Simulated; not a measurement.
# CeSi2Cr2C, PBE: a self-consistent calculation at fixed positions

Program: an electronic-structure code (development build), plane waves with its own PAW datasets. The cell is strained, with displaced atoms. It was generated, and needn't be a real material.

## Input

Lengths are in Å, energies in eV and positions fractional. Keys for the starting density, mixing and convergence are left out.

```yaml
crystal:
  lattice:
    - [4.162692, -0.03205, -0.004479]
    - [-0.03205, 4.129739, 0.009607]
    - [-0.0059, 0.012654, 5.392617]
  atoms:
    - { symbol: Ce, position: [0.988854, 0.99027, 0.029585], spin: 1.0 }
    - { symbol: Si, position: [0.487911, 0.570104, 0.201544], spin: 0.0 }
    - { symbol: Si, position: [0.497706, 0.46297, 0.752323], spin: 0.0 }
    - { symbol: Cr, position: [0.992411, 0.465198, 0.493536], spin: -3.0 }
    - { symbol: Cr, position: [0.52141, 0.948181, 0.501612], spin: 3.0 }
    - { symbol: C, position: [0.997901, 0.045346, 0.505081], spin: 0.0 }
kpoints:
  mp_grid: { grid: [4, 4, 4], shift: [0.0, 0.5, 0.0] }
magnetization:
  spin_polarized: true
scf:
  occupations: { method: cold, width: 0.0255 }
hamiltonian:
  pseudopotentials: { kind: paw }
  xc: pbe
basis:
  ecutwfc: 420
```

## Result

- Free energy: -14854.8760 eV per cell, -2475.8127 eV per atom (its zero depends on the PAW datasets)
- Energy extrapolated to zero smearing: -14854.8761 eV per cell
- Valence electrons: 52
- k-points at the start of the run: 32
- Spin: collinear
- Total spin moment of the cell: about 1.8 μB

Electrons near each atom are the smooth valence density's integral over a sphere (radii in Å: Ce 1.40, Si 1.40, Cr 1.40, C 1.06). The spheres may overlap, only waves up to 11 Å⁻¹ are summed, and the values aren't ionic charges. The spin moments are the program's own, from other spheres that don't overlap.

| Atom | Electrons | Spin moment, μB |
|---|---|---|
| Ce 1 | 9.37 | 0.18 |
| Si 2 | 3.60 | -0.01 |
| Si 3 | 3.54 | -0.03 |
| Cr 4 | 14.02 | 0.30 |
| Cr 5 | 13.80 | 1.05 |
| C 6 | 3.94 | -0.06 |

Long-wave Fourier components of the smooth valence density, as its integral over the cell times exp(-iG·r), in electrons:

| h k l | d, Å | Re | Im |
|---|---|---|---|
| 0 0 1 | 5.393 | -18.4 | -1.77 |
| 1 0 0 | 4.162 | 5.97 | 2.41 |
| 0 1 0 | 4.129 | 5.67 | 1.17 |
| 1 0 -1 | 3.298 | 2.12 | -0.05 |
| 1 0 1 | 3.292 | 2.10 | -3.02 |
| 0 1 1 | 3.286 | 3.47 | -0.38 |
| 0 1 -1 | 3.271 | 1.72 | 0.78 |
| 1 -1 0 | 2.954 | -9.01 | 6.88 |
| 1 1 0 | 2.909 | -9.65 | -4.46 |
| 0 0 2 | 2.696 | 21.4 | -1.39 |
| 1 -1 -1 | 2.596 | 16.9 | -5.53 |
| 1 -1 1 | 2.586 | 17.8 | -5.92 |
| 1 1 1 | 2.562 | 17.3 | 4.49 |
| 1 1 -1 | 2.558 | 18.0 | 4.95 |

This state isn't known to be the ground state. An open f shell has many self-consistent states, and a run often ends in a higher one.
